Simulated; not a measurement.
# S4Sn2, r2SCAN0: a self-consistent calculation at fixed positions

Program: an electronic-structure code (development build), plane waves with its own PAW datasets. The cell is a known structure type with other elements put in, then strained and with its atoms displaced. It was generated, and needn't be a real material.

## Input

Lengths are in Å, energies in eV and positions fractional. Keys for the starting density, mixing and convergence are left out.

```yaml
crystal:
  lattice:
    - [5.151436, 0.021514, -0.041827]
    - [-2.557086, 4.263023, -0.025299]
    - [-0.051239, -0.065369, 6.290305]
  atoms:
    - { symbol: S, position: [0.31058, 0.615644, 0.731462] }
    - { symbol: S, position: [0.649538, 0.331617, 0.250069] }
    - { symbol: Sn, position: [0.3226, 0.684454, 0.269318] }
    - { symbol: Sn, position: [0.699617, 0.337444, 0.732895] }
    - { symbol: S, position: [0.973277, 0.956873, 0.983561] }
    - { symbol: S, position: [0.986947, 0.987819, 0.532962] }
kpoints:
  mp_grid: { grid: [2, 3, 2], shift: [0, 0, 0] }
magnetization:
  spin_polarized: false
scf:
  occupations: { method: gaussian, width: 0.2489 }
hamiltonian:
  pseudopotentials: { kind: paw }
  xc: r2scan0
basis:
  ecutwfc: 500
```

## Result

The hybrid ran on the mesh above. Its free energy and density were then corrected to a 4×4×3 mesh, by adding the change that an r2SCAN run showed between the two meshes.

- Free energy: -15696.1300 eV per cell, -2616.0217 eV per atom (its zero depends on the PAW datasets)
- Valence electrons: 52
- k-points at the start of the run: 8
- Spin: not polarised

Electrons near each atom are the smooth valence density's integral over a sphere (radii in Å: S 1.32, Sn 1.40). The spheres may overlap, only waves up to 11 Å⁻¹ are summed, and the values aren't ionic charges.

| Atom | Electrons |
|---|---|
| S 1 | 5.07 |
| S 2 | 5.07 |
| Sn 3 | 11.83 |
| Sn 4 | 11.86 |
| S 5 | 4.98 |
| S 6 | 5.01 |

Long-wave Fourier components of the smooth valence density, as the integral over the cell of the density times exp(-iG·r), in electrons:

| h k l | d, Å | Re | Im |
|---|---|---|---|
| 0 0 1 | 6.289 | -3.20 | 1.54 |
| 1 0 0 | 4.428 | -3.65 | 1.10 |
| 1 -1 0 | 4.395 | -8.33 | -0.31 |
| 0 1 0 | 4.273 | -6.52 | 1.14 |
| 1 0 -1 | 3.663 | 12.3 | -2.26 |
| 1 -1 -1 | 3.608 | -6.26 | -2.11 |
| 1 -1 1 | 3.598 | 9.37 | 0.43 |
| 1 0 1 | 3.579 | -10.2 | 3.63 |
| 0 1 -1 | 3.570 | -9.59 | 1.12 |
| 0 1 1 | 3.500 | 11.9 | -0.72 |
| 0 0 2 | 3.144 | -16.3 | -0.96 |
| 1 0 -2 | 2.594 | 8.07 | 0.74 |
| 2 -1 0 | 2.575 | 20.4 | -0.34 |
| 1 -1 -2 | 2.561 | 15.7 | 0.15 |

This state isn't known to be the ground state.
